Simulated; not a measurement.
# C2PtRb2, PBE: a self-consistent calculation at fixed positions

Program: an electronic-structure code (development build), plane waves with its own PAW datasets. The cell is strained, with displaced atoms. It was generated, and needn't be a real material.

## Input

Lengths are in Å, energies in eV and positions fractional. Keys for the starting density, mixing and convergence are left out.

```yaml
crystal:
  lattice:
    - [5.356457, -0.019947, 0.066282]
    - [-2.695504, 4.777776, -0.090933]
    - [0.064501, -0.064939, 5.367467]
  atoms:
    - { symbol: C, position: [0.002992, 0.002164, 0.373314] }
    - { symbol: C, position: [0.995331, 0.01036, 0.611482] }
    - { symbol: Pt, position: [0.998698, 0.0118, 0.008428] }
    - { symbol: Rb, position: [0.336283, 0.678928, 0.270607] }
    - { symbol: Rb, position: [0.661424, 0.332356, 0.723439] }
kpoints:
  mp_grid: { grid: [4, 4, 4], shift: [0.5, 0.5, 0.5] }
magnetization:
  spin_polarized: false
scf:
  occupations: { method: fermi_dirac }
  lower_state_search: "off"
hamiltonian:
  pseudopotentials: { kind: paw }
  xc: pbe
basis:
  ecutwfc: 420
```

## Result

- Free energy: -19559.8272 eV per cell, -3911.9654 eV per atom (its zero depends on the PAW datasets)
- Energy extrapolated to zero smearing: -19559.8271 eV per cell
- Valence electrons: 44
- k-points at the start of the run: 32
- Spin: not polarised

Electrons near each atom are the smooth valence density's integral over a sphere (radii in Å: C 1.06, Pt 1.40, Rb 1.40). The spheres may overlap, only waves up to 11 Å⁻¹ are summed, and the values aren't ionic charges.

| Atom | Electrons |
|---|---|
| C 1 | 4.30 |
| C 2 | 4.19 |
| Pt 3 | 17.15 |
| Rb 4 | 7.47 |
| Rb 5 | 7.47 |

Long-wave Fourier components of the smooth valence density, as its integral over the cell times exp(-iG·r), in electrons:

| h k l | d, Å | Re | Im |
|---|---|---|---|
| 0 0 1 | 5.365 | 8.33 | -1.09 |
| 0 1 0 | 4.767 | 15.5 | -1.15 |
| 1 -1 0 | 4.683 | 14.7 | 1.22 |
| 1 0 0 | 4.655 | 14.6 | 0.11 |
| 0 1 -1 | 3.607 | 0.16 | 0.54 |
| 1 -1 1 | 3.587 | 17.8 | 0.56 |
| 1 0 1 | 3.533 | 0.59 | -0.97 |
| 0 1 1 | 3.522 | 17.9 | -1.77 |
| 1 0 -1 | 3.500 | 17.6 | 0.81 |
| 1 -1 -1 | 3.472 | 0.72 | 1.48 |
| 1 -2 0 | 2.741 | 21.1 | 2.45 |
| 1 1 0 | 2.725 | 21.0 | -0.99 |
| 0 0 2 | 2.683 | 3.26 | -1.31 |
| 2 -1 0 | 2.678 | 20.5 | 1.42 |

This state isn't known to be the ground state.
